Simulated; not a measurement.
# Rh3BTb, PBE: a self-consistent calculation at fixed positions

Program: an electronic-structure code (development build), plane waves with its own PAW datasets. The cell matches entry 1511315 of the Crystallography Open Database, at 1.037 times its volume per atom.

## Input

Lengths are in Å, energies in eV and positions fractional. Keys for the starting density, mixing and convergence are left out.

```yaml
crystal:
  lattice:
    - [4.225602, 0.0, 0.0]
    - [0.0, 4.225602, 0.0]
    - [0.0, 0.0, 4.225602]
  atoms:
    - { symbol: Rh, position: [0.0, 0.5, 0.5] }
    - { symbol: Rh, position: [0.5, 0.0, 0.5] }
    - { symbol: Rh, position: [0.5, 0.5, 0.0] }
    - { symbol: B, position: [0.5, 0.5, 0.5] }
    - { symbol: Tb, position: [0.0, 0.0, 0.0] }
kpoints:
  mp_grid: { grid: [4, 4, 4], shift: [0.0, 0.0, 0.0] }
magnetization:
  spin_polarized: false
scf:
  occupations: { method: cold, width: 0.0762 }
  lower_state_search: "off"
hamiltonian:
  pseudopotentials: { kind: paw }
  xc: pbe
basis:
  ecutwfc: 420
```

## Result

- Free energy: -29305.9072 eV per cell, -5861.1814 eV per atom (its zero depends on the PAW datasets)
- Energy extrapolated to zero smearing: -29305.8980 eV per cell
- Valence electrons: 73
- k-points at the start of the run: 10
- Spin: not polarised

Electrons near each atom are the smooth valence density's integral over a sphere (radii in Å: Rh 1.40, B 1.15, Tb 1.40). The spheres may overlap, only waves up to 11 Å⁻¹ are summed, and the values aren't ionic charges.

| Atom | Electrons |
|---|---|
| Rh 1 | 16.39 |
| Rh 2 | 16.39 |
| Rh 3 | 16.39 |
| B 4 | 3.33 |
| Tb 5 | 16.96 |

Long-wave Fourier components of the smooth valence density, as its integral over the cell times exp(-iG·r), in electrons:

| h k l | d, Å | Re | Im |
|---|---|---|---|
| 0 0 1 | 4.226 | -0.93 | 0.00 |
| 0 1 0 | 4.226 | -0.93 | 0.00 |
| 1 0 0 | 4.226 | -0.93 | 0.00 |
| 0 1 1 | 2.988 | 2.22 | 0.00 |
| 0 1 -1 | 2.988 | 2.22 | 0.00 |
| 1 0 1 | 2.988 | 2.22 | 0.00 |
| 1 0 -1 | 2.988 | 2.22 | 0.00 |
| 1 1 0 | 2.988 | 2.22 | 0.00 |
| 1 -1 0 | 2.988 | 2.22 | 0.00 |
| 1 1 1 | 2.440 | 34.8 | 0.00 |
| 1 1 -1 | 2.440 | 34.8 | 0.00 |
| 1 -1 1 | 2.440 | 34.8 | 0.00 |
| 1 -1 -1 | 2.440 | 34.8 | 0.00 |
| 0 0 2 | 2.113 | 30.5 | 0.00 |

A later search on this cell and these settings reached a state 23 meV per atom lower, so the state above isn't the ground state.
